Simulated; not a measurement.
# W4Ge8, PBE: a self-consistent calculation at fixed positions

Program: an electronic-structure code (development build), plane waves with its own PAW datasets. The cell is a slab in vacuum. It was generated, and needn't be a real material.

## Input

Lengths are in Å, energies in eV and positions fractional. Keys for the starting density, mixing and convergence are left out.

```yaml
crystal:
  lattice:
    - [3.421919, 0.0, 0.0]
    - [-0.133479, 3.229256, 0.0]
    - [0.0, 0.0, 28.005717]
  atoms:
    - { symbol: W, position: [0.211367, 0.239039, 0.071117] }
    - { symbol: W, position: [0.677699, 0.834207, 0.228486] }
    - { symbol: W, position: [0.262596, 0.339018, 0.385785] }
    - { symbol: W, position: [0.663878, 0.907789, 0.533072] }
    - { symbol: Ge, position: [0.747549, 0.734022, 0.127873] }
    - { symbol: Ge, position: [0.239286, 0.313547, 0.283419] }
    - { symbol: Ge, position: [0.703271, 0.811618, 0.434026] }
    - { symbol: Ge, position: [0.205714, 0.359737, 0.586317] }
    - { symbol: Ge, position: [0.75642, 0.74437, 0.0208] }
    - { symbol: Ge, position: [0.244965, 0.331565, 0.177588] }
    - { symbol: Ge, position: [0.700547, 0.818627, 0.33018] }
    - { symbol: Ge, position: [0.223302, 0.430353, 0.483444] }
kpoints:
  mp_grid: { grid: [5, 6, 1], shift: [0.0, 0.5, 0.0] }
magnetization:
  spin_polarized: false
scf:
  occupations: { method: fermi_dirac }
  lower_state_search: "off"
hamiltonian:
  pseudopotentials: { kind: paw }
  xc: pbe
basis:
  ecutwfc: 420
```

## Result

- Free energy: -75894.1852 eV per cell, -6324.5154 eV per atom (its zero depends on the PAW datasets)
- Energy extrapolated to zero smearing: -75894.0628 eV per cell
- Valence electrons: 168
- k-points at the start of the run: 15
- Spin: not polarised

Electrons near each atom are the smooth valence density's integral over a sphere (radii in Å: W 1.40, Ge 1.40). The spheres may overlap, only waves up to 11 Å⁻¹ are summed, and the values aren't ionic charges.

| Atom | Electrons |
|---|---|
| W 1 | 12.27 |
| W 2 | 12.40 |
| W 3 | 12.43 |
| W 4 | 12.38 |
| Ge 5 | 13.09 |
| Ge 6 | 13.19 |
| Ge 7 | 13.34 |
| Ge 8 | 12.84 |
| Ge 9 | 12.88 |
| Ge 10 | 13.22 |
| Ge 11 | 13.19 |
| Ge 12 | 13.30 |

Long-wave Fourier components of the smooth valence density, as its integral over the cell times exp(-iG·r), in electrons:

| h k l | d, Å | Re | Im |
|---|---|---|---|
| 0 0 1 | 28.006 | -28.2 | -76.0 |
| 0 0 2 | 14.003 | 23.2 | -16.3 |
| 0 0 3 | 9.335 | -11.3 | -7.10 |
| 0 0 4 | 7.001 | 5.94 | -18.2 |
| 0 0 5 | 5.601 | 4.47 | -1.14 |
| 0 0 6 | 4.668 | -0.56 | -5.44 |
| 0 0 7 | 4.001 | 12.8 | -14.9 |
| 0 0 8 | 3.501 | -5.58 | -4.01 |
| 1 0 0 | 3.419 | -7.10 | -2.20 |
| 1 0 1 | 3.394 | 9.57 | 19.6 |
| 1 0 -1 | 3.394 | 3.47 | 6.12 |
| 1 0 2 | 3.321 | -3.40 | -1.17 |
| 1 0 -2 | 3.321 | 9.36 | 11.7 |
| 0 1 0 | 3.229 | -10.7 | 5.01 |

This state isn't known to be the ground state.
